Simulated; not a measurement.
# Sc2O4Cu2, r2SCAN: a self-consistent calculation at fixed positions

Program: an electronic-structure code (development build), plane waves with its own PAW datasets. The cell matches entry 1539824 of the Crystallography Open Database, at 1.008 times its volume per atom.

## Input

Lengths are in Å, energies in eV and positions fractional. Keys for the starting density, mixing and convergence are left out.

```yaml
crystal:
  lattice:
    - [0.0, 1.8614159, 11.42307321]
    - [3.22408392, 0.0, 0.0]
    - [0.0, -1.86142593, 5.7115366]
  atoms:
    - { symbol: Sc, position: [0.0, 0.5, 0.5] }
    - { symbol: Sc, position: [0.5, 0.0, 0.5] }
    - { symbol: O, position: [0.1052, 0.0, 0.1052] }
    - { symbol: O, position: [0.6052, 0.5, 0.1052] }
    - { symbol: O, position: [0.3948, 0.5, 0.8948] }
    - { symbol: O, position: [0.8948, 0.0, 0.8948] }
    - { symbol: Cu, position: [0.0, 0.0, 0.0] }
    - { symbol: Cu, position: [0.5, 0.5, 0.0] }
kpoints:
  mp_grid: { grid: [4, 6, 6], shift: [0.5, 0.0, 0.0] }
magnetization:
  spin_polarized: true
scf:
  occupations: { method: fermi_dirac }
hamiltonian:
  pseudopotentials: { kind: paw }
  xc: r2scan
total_charge: 2
basis:
  ecutwfc: 500
```

## Result

- Free energy: -19845.2715 eV per cell, -2480.6589 eV per atom (its zero depends on the PAW datasets)
- Energy extrapolated to zero smearing: -19845.1967 eV per cell
- Valence electrons: 82
- k-points at the start of the run: 48
- Spin: collinear
- Total spin moment of the cell: about 1.9 μB

Electrons near each atom are the smooth valence density's integral over a sphere (radii in Å: Sc 1.40, O 0.95, Cu 1.40). The spheres may overlap, only waves up to 11 Å⁻¹ are summed, and the values aren't ionic charges. The spin moments are the program's own, from other spheres that don't overlap.

| Atom | Electrons | Spin moment, μB |
|---|---|---|
| Sc 1 | 9.62 | 0.00 |
| Sc 2 | 9.62 | 0.00 |
| O 3 | 5.72 | 0.14 |
| O 4 | 5.72 | 0.14 |
| O 5 | 5.72 | 0.14 |
| O 6 | 5.72 | 0.14 |
| Cu 7 | 18.79 | 0.56 |
| Cu 8 | 18.79 | 0.56 |

Long-wave Fourier components of the smooth valence density, as its integral over the cell times exp(-iG·r), in electrons:

| h k l | d, Å | Re | Im |
|---|---|---|---|
| 2 0 1 | 5.712 | 7.56 | 0.00 |
| 4 0 2 | 2.856 | 28.2 | 0.00 |
| 1 1 0 | 2.756 | 29.5 | 0.00 |
| 1 -1 0 | 2.756 | 29.5 | 0.00 |
| 0 0 1 | 2.756 | 29.5 | 0.00 |
| 1 1 1 | 2.655 | 42.4 | 0.00 |
| 1 -1 1 | 2.655 | 42.4 | 0.00 |
| 2 0 0 | 2.655 | 42.4 | 0.00 |
| 3 1 1 | 2.339 | 22.3 | 0.00 |
| 3 -1 1 | 2.339 | 22.3 | 0.00 |
| 2 0 2 | 2.339 | 22.3 | 0.00 |
| 3 1 2 | 2.165 | 1.79 | 0.00 |
| 3 -1 2 | 2.165 | 1.79 | 0.00 |
| 4 0 1 | 2.165 | 1.80 | 0.00 |

This state isn't known to be the ground state.
